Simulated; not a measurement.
# Ca4H4I4Au, r2SCAN: a self-consistent calculation at fixed positions

Program: an electronic-structure code (development build), plane waves with its own PAW datasets. The cell is a crystal's, with a point defect. It was generated, and needn't be a real material.

## Input

Lengths are in Å, energies in eV and positions fractional. Keys for the starting density, mixing and convergence are left out.

```yaml
crystal:
  lattice:
    - [8.418495, 0.262388, -0.293249]
    - [0.131194, 4.230654, 0.074126]
    - [3.887221, 0.293995, 8.923521]
  atoms:
    - { symbol: Ca, position: [0.456411, 0.491366, 0.146416] }
    - { symbol: Ca, position: [0.931087, 0.558035, 0.157705] }
    - { symbol: Ca, position: [0.342819, 0.989057, 0.864753] }
    - { symbol: Ca, position: [0.810327, 0.032066, 0.889232] }
    - { symbol: H, position: [0.060516, 0.99357, 0.992981] }
    - { symbol: H, position: [0.506023, 0.04029, 0.974638] }
    - { symbol: H, position: [0.214549, 0.509576, 0.032289] }
    - { symbol: H, position: [0.746896, 0.467516, 0.008476] }
    - { symbol: I, position: [0.14487, 0.42179, 0.698608] }
    - { symbol: I, position: [0.633541, 0.506829, 0.688581] }
    - { symbol: I, position: [0.077173, 0.923086, 0.326091] }
    - { symbol: I, position: [0.561759, 0.981145, 0.313369] }
    - { symbol: Au, position: [0.459702, 0.323993, 0.552679] }
kpoints:
  mp_grid: { grid: [3, 4, 2], shift: [0.5, 0.0, 0.0] }
magnetization:
  spin_polarized: false
scf:
  occupations: { method: fermi_dirac, width: 0.0102 }
  lower_state_search: "off"
hamiltonian:
  pseudopotentials: { kind: paw }
  xc: r2scan
total_charge: 1
basis:
  ecutwfc: 500
```

## Result

- Free energy: -50644.3075 eV per cell, -3895.7160 eV per atom (its zero depends on the PAW datasets)
- Energy extrapolated to zero smearing: -50644.3075 eV per cell
- Valence electrons: 130
- k-points at the start of the run: 14
- Spin: not polarised

Electrons near each atom are the smooth valence density's integral over a sphere (radii in Å: Ca 1.40, H 0.66, I 1.40, Au 1.40). The spheres may overlap, only waves up to 11 Å⁻¹ are summed, and the values aren't ionic charges.

| Atom | Electrons |
|---|---|
| Ca 1 | 8.33 |
| Ca 2 | 8.33 |
| Ca 3 | 8.38 |
| Ca 4 | 8.29 |
| H 5 | 0.63 |
| H 6 | 0.67 |
| H 7 | 0.62 |
| H 8 | 0.66 |
| I 9 | 15.18 |
| I 10 | 15.20 |
| I 11 | 15.11 |
| I 12 | 15.19 |
| Au 13 | 18.01 |

Long-wave Fourier components of the smooth valence density, as its integral over the cell times exp(-iG·r), in electrons:

| h k l | d, Å | Re | Im |
|---|---|---|---|
| 0 0 1 | 9.049 | -14.1 | 4.59 |
| 1 0 0 | 7.830 | -20.2 | -4.89 |
| 1 0 1 | 7.411 | 17.3 | -0.47 |
| 1 0 -1 | 5.074 | 11.0 | 11.8 |
| 1 0 2 | 4.739 | -9.86 | 9.89 |
| 0 0 2 | 4.524 | -25.6 | -5.65 |
| 0 1 0 | 4.222 | -6.15 | -10.3 |
| 2 0 1 | 4.195 | -14.2 | -6.24 |
| 2 0 0 | 3.915 | 26.3 | -18.0 |
| 0 1 1 | 3.884 | 24.0 | -14.0 |
| 1 1 1 | 3.788 | 2.46 | -12.8 |
| 1 1 0 | 3.785 | 0.15 | 13.8 |
| 0 1 -1 | 3.771 | -11.4 | 34.0 |
| 2 0 2 | 3.705 | -0.69 | 21.7 |

This state isn't known to be the ground state.
